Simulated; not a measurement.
# SbMo, a composed functional: a self-consistent calculation at fixed positions

Program: an electronic-structure code (development build), plane waves with its own PAW datasets. The cell is a known structure type with other elements put in, then strained and with its atoms displaced. It was generated, and needn't be a real material.

## Input

Lengths are in Å, energies in eV and positions fractional. Keys for the starting density, mixing and convergence are left out.

```yaml
crystal:
  lattice:
    - [-0.059757, 2.843459, 2.854631]
    - [2.956691, -0.063307, 2.858181]
    - [2.831048, 2.721366, 0.062336]
  atoms:
    - { symbol: Sb, position: [0.0331, 0.010891, 0.885254] }
    - { symbol: Mo, position: [0.44906, 0.495429, 0.527584] }
kpoints:
  mp_grid: { grid: [3, 3, 3], shift: [0, 0, 0] }
magnetization:
  spin_polarized: false
scf:
  occupations: { method: fermi_dirac }
hamiltonian:
  pseudopotentials: { kind: paw }
  xc:
    exchange: pbe
    correlation: pbe
    exx: { coeff: 0.138, omega: 0.168 }
basis:
  ecutwfc: 420
```

## Result

The hybrid ran on the mesh above. Its free energy and density were then corrected to a 5×5×6 mesh, by adding the change that a PBE run showed between the two meshes.

- Free energy: -11441.6804 eV per cell, -5720.8402 eV per atom (its zero depends on the PAW datasets)
- Valence electrons: 29
- k-points at the start of the run: 14
- Spin: not polarised

Electrons near each atom are the smooth valence density's integral over a sphere (radii in Å: Sb 1.40, Mo 1.40). The spheres may overlap, only waves up to 11 Å⁻¹ are summed, and the values aren't ionic charges.

| Atom | Electrons |
|---|---|
| Sb 1 | 13.32 |
| Mo 2 | 12.55 |

Long-wave Fourier components of the smooth valence density, as its integral over the cell times exp(-iG·r), in electrons:

| h k l | d, Å | Re | Im |
|---|---|---|---|
| 0 1 0 | 3.364 | 1.11 | -0.92 |
| 1 0 0 | 3.362 | 1.35 | -4.78 |
| 1 1 1 | 3.270 | 0.33 | 2.65 |
| 0 0 1 | 3.175 | -1.09 | 7.67 |
| 0 1 1 | 2.918 | 14.2 | 4.14 |
| 1 1 0 | 2.824 | 14.8 | 0.19 |
| 1 0 1 | 2.809 | 14.3 | 5.14 |
| 1 -1 0 | 2.093 | 10.6 | 0.49 |
| 1 2 1 | 2.054 | 10.0 | 3.12 |
| 2 1 1 | 2.014 | 9.61 | 3.47 |
| 1 0 -1 | 2.006 | 7.44 | -2.60 |
| 0 1 -1 | 1.970 | 8.26 | -3.23 |
| 1 1 2 | 1.961 | 6.52 | 5.27 |
| 0 2 1 | 1.789 | 0.78 | 3.04 |

This state isn't known to be the ground state.
